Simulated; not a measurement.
# RbTe4Ag2Cs2, a composed functional: a self-consistent calculation at fixed positions

Program: an electronic-structure code (development build), plane waves with its own PAW datasets. The cell is a known structure type with other elements put in, at an estimated volume. It was generated, and needn't be a real material.

## Input

Lengths are in Å, energies in eV and positions fractional. Keys for the starting density, mixing and convergence are left out.

```yaml
crystal:
  lattice:
    - [6.692289, 0.0, 0.0]
    - [3.346144, -7.796702, 0.0]
    - [0.0, 0.0, -6.702572]
  atoms:
    - { symbol: Rb, position: [0.0, 0.0, 0.0] }
    - { symbol: Te, position: [0.13618, 0.21242, 0.24098] }
    - { symbol: Te, position: [0.86382, 0.78758, 0.24098] }
    - { symbol: Te, position: [0.3486, 0.78758, 0.75902] }
    - { symbol: Te, position: [0.6514, 0.21242, 0.75902] }
    - { symbol: Ag, position: [0.0, 0.0, 0.5] }
    - { symbol: Ag, position: [0.5, 0.0, 0.0] }
    - { symbol: Cs, position: [0.5, 0.5, 0.2603] }
    - { symbol: Cs, position: [0.0, 0.5, 0.7397] }
kpoints:
  mp_grid: { grid: [2, 1, 2], shift: [0, 0, 0] }
magnetization:
  spin_polarized: false
scf:
  occupations: { method: fermi_dirac }
hamiltonian:
  pseudopotentials: { kind: paw }
  xc:
    exchange: pbe
    correlation: pbe
    exx: { coeff: 0.406, omega: 0.295 }
basis:
  ecutwfc: 420
```

## Result

The hybrid ran on the mesh above. Its free energy and density were then corrected to a 3×3×3 mesh, by adding the change that a PBE run showed between the two meshes.

- Free energy: -57769.4279 eV per cell, -6418.8253 eV per atom (its zero depends on the PAW datasets)
- Valence electrons: 129
- k-points at the start of the run: 4
- Spin: not polarised

Electrons near each atom are the smooth valence density's integral over a sphere (radii in Å: Rb 1.40, Te 1.40, Ag 1.40, Cs 1.40). The spheres may overlap, only waves up to 11 Å⁻¹ are summed, and the values aren't ionic charges.

| Atom | Electrons |
|---|---|
| Rb 1 | 7.77 |
| Te 2 | 14.08 |
| Te 3 | 14.08 |
| Te 4 | 14.09 |
| Te 5 | 14.09 |
| Ag 6 | 17.99 |
| Ag 7 | 18.00 |
| Cs 8 | 6.69 |
| Cs 9 | 6.69 |

Long-wave Fourier components of the smooth valence density, as its integral over the cell times exp(-iG·r), in electrons:

| h k l | d, Å | Re | Im |
|---|---|---|---|
| 0 1 0 | 7.797 | 42.3 | 0.00 |
| 0 0 1 | 6.703 | 9.71 | 0.00 |
| 1 1 0 | 6.150 | 9.23 | 0.00 |
| 1 0 0 | 6.150 | 9.21 | 0.00 |
| 0 1 1 | 5.083 | 7.93 | 0.00 |
| 0 1 -1 | 5.083 | 7.93 | 0.00 |
| 1 1 1 | 4.531 | -25.0 | 20.1 |
| 1 1 -1 | 4.531 | -25.0 | -20.1 |
| 1 0 1 | 4.531 | -25.0 | -20.1 |
| 1 0 -1 | 4.531 | -25.0 | 20.1 |
| 1 2 0 | 4.105 | 4.66 | 0.00 |
| 1 -1 0 | 4.105 | 4.64 | 0.00 |
| 0 2 0 | 3.898 | 3.15 | 0.00 |
| 1 2 1 | 3.501 | -23.1 | 46.3 |

This state isn't known to be the ground state.
